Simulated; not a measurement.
# Sn6, r2SCAN: a self-consistent calculation at fixed positions

Program: an electronic-structure code (development build), plane waves with its own PAW datasets. The cell is a known structure type with other elements put in, at an estimated volume. It was generated, and needn't be a real material.

## Input

Lengths are in Å, energies in eV and positions fractional. Keys for the starting density, mixing and convergence are left out.

```yaml
crystal:
  lattice:
    - [4.507939, 0.0, 0.0]
    - [-2.253969, 3.903994, 0.0]
    - [0.0, 0.0, 7.685341]
  atoms:
    - { symbol: Sn, position: [0.0, 0.0, 0.25] }
    - { symbol: Sn, position: [0.0, 0.0, 0.75] }
    - { symbol: Sn, position: [0.6667, 0.3333, 0.0] }
    - { symbol: Sn, position: [0.3333, 0.6667, 0.25] }
    - { symbol: Sn, position: [0.3334, 0.6667, 0.75] }
    - { symbol: Sn, position: [0.6667, 0.3333, 0.5] }
kpoints:
  mp_grid: { grid: [5, 5, 3], shift: [0.0, 0.0, 0.5] }
magnetization:
  spin_polarized: false
scf:
  occupations: { method: fermi_dirac }
  lower_state_search: "off"
hamiltonian:
  pseudopotentials: { kind: paw }
  xc: r2scan
basis:
  ecutwfc: 500
```

## Result

- Free energy: -36226.6435 eV per cell, -6037.7739 eV per atom (its zero depends on the PAW datasets)
- Energy extrapolated to zero smearing: -36226.5905 eV per cell
- Valence electrons: 84
- k-points at the start of the run: 26
- Spin: not polarised

Electrons near each atom are the smooth valence density's integral over a sphere (radii in Å: Sn 1.40). The spheres may overlap, only waves up to 11 Å⁻¹ are summed, and the values aren't ionic charges.

| Atom | Electrons |
|---|---|
| Sn 1 | 12.55 |
| Sn 2 | 12.55 |
| Sn 3 | 12.25 |
| Sn 4 | 12.55 |
| Sn 5 | 12.55 |
| Sn 6 | 12.25 |

Long-wave Fourier components of the smooth valence density, as its integral over the cell times exp(-iG·r), in electrons:

| h k l | d, Å | Re | Im |
|---|---|---|---|
| 0 1 0 | 3.904 | 0.04 | 0.06 |
| 1 0 0 | 3.904 | 0.04 | -0.05 |
| 1 -1 0 | 3.904 | 0.02 | 0.06 |
| 0 0 2 | 3.843 | -19.5 | 0.00 |
| 0 1 2 | 2.739 | -15.0 | -26.0 |
| 0 1 -2 | 2.739 | -15.0 | -26.0 |
| 1 0 2 | 2.739 | -15.0 | 26.0 |
| 1 0 -2 | 2.739 | -15.0 | 26.0 |
| 1 -1 2 | 2.739 | -15.0 | -26.0 |
| 1 -1 -2 | 2.739 | -15.0 | -26.0 |
| 1 1 0 | 2.254 | 36.2 | 0.00 |
| 1 -2 0 | 2.254 | 36.2 | 0.00 |
| 2 -1 0 | 2.254 | 36.2 | -0.01 |
| 0 2 0 | 1.952 | -0.12 | 0.19 |

This state isn't known to be the ground state.
